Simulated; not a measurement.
# LiCs2F6Ga, r2SCAN: a self-consistent calculation at fixed positions

Program: an electronic-structure code (development build), plane waves with its own PAW datasets. The cell is a slab in vacuum. It was generated, and needn't be a real material.

## Input

Lengths are in Å, energies in eV and positions fractional. Keys for the starting density, mixing and convergence are left out.

```yaml
crystal:
  lattice:
    - [6.284, 0.0, 0.0]
    - [3.081174, -5.479094, 0.0]
    - [0.0, 0.0, 20.9313738]
  atoms:
    - { symbol: Li, position: [0.991702, 0.994655, 0.52862905] }
    - { symbol: Cs, position: [0.337044, 0.342279, 0.47446783] }
    - { symbol: Cs, position: [0.657365, 0.671177, 0.58700975] }
    - { symbol: F, position: [0.124279, 0.140164, 0.59391103] }
    - { symbol: F, position: [0.13626, 0.721084, 0.59143975] }
    - { symbol: F, position: [0.71455, 0.139075, 0.59270948] }
    - { symbol: F, position: [0.862142, 0.275376, 0.46413534] }
    - { symbol: F, position: [0.851662, 0.859584, 0.46238475] }
    - { symbol: F, position: [0.275124, 0.866105, 0.46643019] }
    - { symbol: Ga, position: [0.010722, 0.984394, 0.40608897] }
kpoints:
  mp_grid: { grid: [4, 4, 1], shift: [0.0, 0.0, 0.0] }
magnetization:
  spin_polarized: false
scf:
  occupations: { method: fermi_dirac, width: 0.0282 }
  lower_state_search: "off"
hamiltonian:
  pseudopotentials: { kind: paw }
  xc: r2scan
efield:
  axis: 3
  dipole_correction: true
  amplitude: 0.087
basis:
  ecutwfc: 500
```

## Result

- Free energy: -20229.6207 eV per cell, -2022.9621 eV per atom (its zero depends on the PAW datasets)
- Energy extrapolated to zero smearing: -20229.5821 eV per cell
- Valence electrons: 76
- k-points at the start of the run: 10
- Spin: not polarised

Electrons near each atom are the smooth valence density's integral over a sphere (radii in Å: Li 1.40, Cs 1.40, F 0.96, Ga 1.40). The spheres may overlap, only waves up to 11 Å⁻¹ are summed, and the values aren't ionic charges.

| Atom | Electrons |
|---|---|
| Li 1 | 3.50 |
| Cs 2 | 6.67 |
| Cs 3 | 6.66 |
| F 4 | 6.53 |
| F 5 | 6.55 |
| F 6 | 6.54 |
| F 7 | 6.70 |
| F 8 | 6.71 |
| F 9 | 6.71 |
| Ga 10 | 12.13 |

Long-wave Fourier components of the smooth valence density, as its integral over the cell times exp(-iG·r), in electrons:

| h k l | d, Å | Re | Im |
|---|---|---|---|
| 0 0 1 | 20.931 | -67.6 | 3.53 |
| 0 0 2 | 10.466 | 45.6 | -4.35 |
| 0 0 3 | 6.977 | -18.0 | 0.99 |
| 0 1 0 | 5.479 | 22.1 | 1.28 |
| 1 0 0 | 5.477 | 21.8 | -0.10 |
| 1 1 0 | 5.425 | 22.5 | 0.78 |
| 0 1 1 | 5.301 | -19.2 | -5.29 |
| 0 1 -1 | 5.301 | -19.1 | 3.37 |
| 1 0 1 | 5.299 | -19.9 | -4.23 |
| 1 0 -1 | 5.299 | -17.8 | 4.68 |
| 1 1 1 | 5.252 | -18.6 | -5.01 |
| 1 1 -1 | 5.252 | -20.5 | 3.27 |
| 0 0 4 | 5.233 | -6.06 | 6.06 |
| 0 1 2 | 4.854 | 11.4 | 7.36 |

This state isn't known to be the ground state.
